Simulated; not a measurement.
# In5IrYb, PBE +U: a self-consistent calculation at fixed positions

Program: an electronic-structure code (development build), plane waves with its own PAW datasets. The cell matches entry 7222791 of the Crystallography Open Database, at 1.040 times its volume per atom.

## Input

Lengths are in Å, energies in eV and positions fractional. Keys for the starting density, mixing and convergence are left out.

```yaml
crystal:
  lattice:
    - [4.68023838, 0.0, 0.0]
    - [0.0, 4.68023838, 0.0]
    - [0.0, 0.0, 7.49926238]
  atoms:
    - { symbol: In, position: [0.5, 0.5, 0.0] }
    - { symbol: Ir, position: [0.0, 0.0, 0.5] }
    - { symbol: In, position: [0.5, 0.0, 0.29974] }
    - { symbol: In, position: [0.0, 0.5, 0.29974] }
    - { symbol: In, position: [0.5, 0.0, 0.70026] }
    - { symbol: In, position: [0.0, 0.5, 0.70026] }
    - { symbol: Yb, position: [0.0, 0.0, 0.0] }
kpoints:
  mp_grid: { grid: [4, 4, 3], shift: [0.0, 0.0, 0.0] }
magnetization:
  spin_polarized: true
scf:
  occupations: { method: fermi_dirac }
hamiltonian:
  pseudopotentials: { kind: paw }
  xc: pbe
  hubbard:
    projectors: all-electron-ortho-atomic
    sites:
      - { species: Ir, l: d, u_eff: 2.03 }
      - { species: Yb, l: f, u_eff: 3.44 }
basis:
  ecutwfc: 420
```

## Result

- Free energy: -53720.0043 eV per cell, -7674.2863 eV per atom (its zero depends on the PAW datasets)
- Energy extrapolated to zero smearing: -53719.9590 eV per cell
- Valence electrons: 106
- k-points at the start of the run: 12
- Spin: collinear, with every site's spin moment under 0.01 μB

Electrons near each atom are the smooth valence density's integral over a sphere (radii in Å: In 1.40, Ir 1.40, Yb 1.40). The spheres may overlap, only waves up to 11 Å⁻¹ are summed, and the values aren't ionic charges.

| Atom | Electrons |
|---|---|
| In 1 | 11.47 |
| Ir 2 | 16.03 |
| In 3 | 11.50 |
| In 4 | 11.50 |
| In 5 | 11.50 |
| In 6 | 11.50 |
| Yb 7 | 22.12 |

Long-wave Fourier components of the smooth valence density, as the integral over the cell of the density times exp(-iG·r), in electrons:

| h k l | d, Å | Re | Im |
|---|---|---|---|
| 0 0 1 | 7.499 | 4.00 | 0.00 |
| 0 1 0 | 4.680 | 23.6 | 0.00 |
| 1 0 0 | 4.680 | 23.6 | 0.00 |
| 0 1 1 | 3.970 | -2.92 | 0.00 |
| 0 1 -1 | 3.970 | -2.92 | 0.00 |
| 1 0 1 | 3.970 | -2.92 | 0.00 |
| 1 0 -1 | 3.970 | -2.92 | 0.00 |
| 0 0 2 | 3.750 | 10.5 | 0.00 |
| 1 1 0 | 3.309 | 3.75 | 0.00 |
| 1 -1 0 | 3.309 | 3.75 | 0.00 |
| 1 1 1 | 3.028 | 23.4 | 0.00 |
| 1 1 -1 | 3.028 | 23.4 | 0.00 |
| 1 -1 1 | 3.028 | 23.4 | 0.00 |
| 1 -1 -1 | 3.028 | 23.4 | 0.00 |

This state isn't known to be the ground state.
